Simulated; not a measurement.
# WBr, a composed functional: a self-consistent calculation at fixed positions

Program: an electronic-structure code (development build), plane waves with its own PAW datasets. The cell is a known structure type with other elements put in, at an estimated volume. It was generated, and needn't be a real material.

## Input

Lengths are in Å, energies in eV and positions fractional. Keys for the starting density, mixing and convergence are left out.

```yaml
crystal:
  lattice:
    - [-3.00524612, 3.05123109, 0.0]
    - [3.00524612, 0.0, 3.28007367]
    - [3.00524612, 3.05123109, 0.0]
  atoms:
    - { symbol: W, position: [0.0, 0.0, 0.0] }
    - { symbol: Br, position: [0.5, 0.0, 0.5] }
kpoints:
  mp_grid: { grid: [5, 6, 5], shift: [0.5, 0.5, 0.5] }
magnetization:
  spin_polarized: false
scf:
  occupations: { method: fermi_dirac, width: 0.0176 }
  lower_state_search: "off"
hamiltonian:
  pseudopotentials: { kind: paw }
  xc: { exchange: { slater: 0.22, rpw86: 0.78 }, correlation: pbe }
basis:
  ecutwfc: 420
```

## Result

- Free energy: -13142.6799 eV per cell, -6571.3400 eV per atom (its zero depends on the PAW datasets)
- Energy extrapolated to zero smearing: -13142.6737 eV per cell
- Valence electrons: 21
- k-points at the start of the run: 45
- Spin: not polarised

Electrons near each atom are the smooth valence density's integral over a sphere (radii in Å: W 1.40, Br 1.40). The spheres may overlap, only waves up to 11 Å⁻¹ are summed, and the values aren't ionic charges.

| Atom | Electrons |
|---|---|
| W 1 | 11.82 |
| Br 2 | 5.92 |

Long-wave Fourier components of the smooth valence density, as its integral over the cell times exp(-iG·r), in electrons:

| h k l | d, Å | Re | Im |
|---|---|---|---|
| 0 0 1 | 3.586 | 4.96 | 0.00 |
| 0 1 1 | 3.586 | 4.97 | 0.00 |
| 1 0 0 | 3.586 | 4.96 | 0.00 |
| 1 -1 0 | 3.586 | 4.97 | 0.00 |
| 0 1 0 | 3.280 | 11.1 | 0.00 |
| 1 0 1 | 3.051 | 10.2 | 0.00 |
| 1 -1 -1 | 3.005 | 10.0 | 0.00 |
| 1 -1 1 | 2.234 | 6.13 | 0.00 |
| 1 1 1 | 2.234 | 6.13 | 0.00 |
| 1 0 -1 | 2.216 | 6.02 | 0.00 |
| 1 -2 -1 | 2.216 | 6.02 | 0.00 |
| 0 1 2 | 2.141 | 5.61 | 0.00 |
| 2 -1 0 | 2.141 | 5.61 | 0.00 |
| 0 1 -1 | 1.948 | 3.13 | 0.00 |

This state isn't known to be the ground state.
